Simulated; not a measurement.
# As2Mn2Yb, a composed functional: a self-consistent calculation at fixed positions

Program: an electronic-structure code (development build), plane waves with its own PAW datasets. The cell is a slab in vacuum. It was generated, and needn't be a real material.

## Input

Lengths are in Å, energies in eV and positions fractional. Keys for the starting density, mixing and convergence are left out.

```yaml
crystal:
  lattice:
    - [4.158258, 0.0, 0.0]
    - [-0.332259, 6.584705, 0.0]
    - [0.0, 0.0, 19.54314167]
  atoms:
    - { symbol: As, position: [0.65823, 0.269641, 0.49993702] }
    - { symbol: As, position: [0.154447, 0.738199, 0.56506481] }
    - { symbol: Mn, position: [0.635151, 0.600853, 0.50075973] }
    - { symbol: Mn, position: [0.123953, 0.35949, 0.56176088] }
    - { symbol: Yb, position: [0.104613, 0.974237, 0.43493519] }
  symmetry: { detect: false, time_reversal: true }
kpoints:
  mp_grid: { grid: [4, 3, 1], shift: [0.0, 0.0, 0.0] }
magnetization:
  spin_polarized: true
scf:
  occupations: { method: fermi_dirac }
  lower_state_search: "off"
hamiltonian:
  pseudopotentials: { kind: paw }
  xc:
    exchange: { pbe: { weight: 1.0, kappa: 0.653, mu: 0.1542 } }
    correlation: { pbesol: 1.0 }
efield:
  axis: 3
  dipole_correction: true
basis:
  ecutwfc: 420
```

## Result

- Free energy: -31128.6085 eV per cell, -6225.7217 eV per atom (its zero depends on the PAW datasets)
- Energy extrapolated to zero smearing: -31128.5262 eV per cell
- Valence electrons: 84
- k-points at the start of the run: 7
- Spin: collinear
- Total spin moment of the cell: about 0.7 μB

Electrons near each atom are the smooth valence density's integral over a sphere (radii in Å: As 1.40, Mn 1.40, Yb 1.40). The spheres may overlap, only waves up to 11 Å⁻¹ are summed, and the values aren't ionic charges. The spin moments are the program's own, from other spheres that don't overlap.

| Atom | Electrons | Spin moment, μB |
|---|---|---|
| As 1 | 14.38 | 0.00 |
| As 2 | 14.00 | 0.07 |
| Mn 3 | 14.36 | -3.11 |
| Mn 4 | 14.17 | 3.58 |
| Yb 5 | 21.95 | 0.00 |

Long-wave Fourier components of the smooth valence density, as its integral over the cell times exp(-iG·r), in electrons:

| h k l | d, Å | Re | Im |
|---|---|---|---|
| 0 0 1 | 19.543 | -78.8 | 2.22 |
| 0 0 2 | 9.772 | 64.6 | -4.05 |
| 0 1 0 | 6.585 | -1.09 | 1.18 |
| 0 0 3 | 6.514 | -44.9 | 5.18 |
| 0 1 1 | 6.240 | 1.89 | -12.5 |
| 0 1 -1 | 6.240 | 2.27 | 11.5 |
| 0 1 2 | 5.461 | -4.54 | 20.2 |
| 0 1 -2 | 5.461 | -4.98 | -22.8 |
| 0 0 4 | 4.886 | 23.9 | -5.46 |
| 0 1 3 | 4.631 | 8.41 | -23.1 |
| 0 1 -3 | 4.631 | 8.47 | 30.3 |
| 1 0 0 | 4.153 | 15.8 | -10.7 |
| 1 0 1 | 4.062 | -10.9 | 8.21 |
| 1 0 -1 | 4.062 | -15.8 | 8.41 |

This state isn't known to be the ground state.
